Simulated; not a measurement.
# TmB2Ni2, PBE: a self-consistent calculation at fixed positions

Program: an electronic-structure code (development build), plane waves with its own PAW datasets. The cell is a known structure type with other elements put in, then strained and with its atoms displaced. It was generated, and needn't be a real material.

## Input

Lengths are in Å, energies in eV and positions fractional. Keys for the starting density, mixing and convergence are left out.

```yaml
crystal:
  lattice:
    - [-0.024098, 3.738678, 0.020522]
    - [3.67973, -0.024098, -0.01634]
    - [1.846491, 1.833836, -4.164519]
  atoms:
    - { symbol: Tm, position: [0.997531, 0.022184, 0.988766] }
    - { symbol: B, position: [0.321382, 0.370265, 0.236567] }
    - { symbol: B, position: [0.615757, 0.593691, 0.723915] }
    - { symbol: Ni, position: [0.730501, 0.28631, 0.501971] }
    - { symbol: Ni, position: [0.272993, 0.737899, 0.498961] }
kpoints:
  mp_grid: { grid: [5, 5, 4], shift: [0.0, 0.0, 0.5] }
magnetization:
  spin_polarized: false
scf:
  occupations: { method: fermi_dirac }
  lower_state_search: "off"
hamiltonian:
  pseudopotentials: { kind: paw }
  xc: pbe
basis:
  ecutwfc: 420
```

## Result

- Free energy: -24903.5899 eV per cell, -4980.7180 eV per atom (its zero depends on the PAW datasets)
- Energy extrapolated to zero smearing: -24903.3928 eV per cell
- Valence electrons: 65
- k-points at the start of the run: 50
- Spin: not polarised

Electrons near each atom are the smooth valence density's integral over a sphere (radii in Å: Tm 1.40, B 1.15, Ni 1.38). The spheres may overlap, only waves up to 11 Å⁻¹ are summed, and the values aren't ionic charges.

| Atom | Electrons |
|---|---|
| Tm 1 | 21.11 |
| B 2 | 2.77 |
| B 3 | 3.08 |
| Ni 4 | 18.37 |
| Ni 5 | 18.26 |

Long-wave Fourier components of the smooth valence density, as its integral over the cell times exp(-iG·r), in electrons:

| h k l | d, Å | Re | Im |
|---|---|---|---|
| 0 0 1 | 4.166 | -12.6 | 1.38 |
| 1 0 0 | 3.425 | 11.1 | -0.10 |
| 1 0 1 | 3.397 | 18.0 | 0.56 |
| 0 1 1 | 3.377 | 19.5 | -2.04 |
| 0 1 0 | 3.355 | 9.79 | -2.30 |
| 1 -1 0 | 2.639 | -7.88 | 0.83 |
| 1 1 1 | 2.606 | -8.86 | 2.49 |
| 1 -1 -1 | 2.244 | 34.2 | 2.57 |
| 1 0 -1 | 2.241 | 17.2 | -0.61 |
| 0 1 2 | 2.226 | 9.95 | 0.79 |
| 1 0 2 | 2.218 | 10.8 | 2.44 |
| 1 -1 1 | 2.216 | 34.3 | 4.25 |
| 1 1 0 | 2.211 | 35.0 | -3.62 |
| 1 1 2 | 2.208 | 35.0 | -1.94 |

This state isn't known to be the ground state.
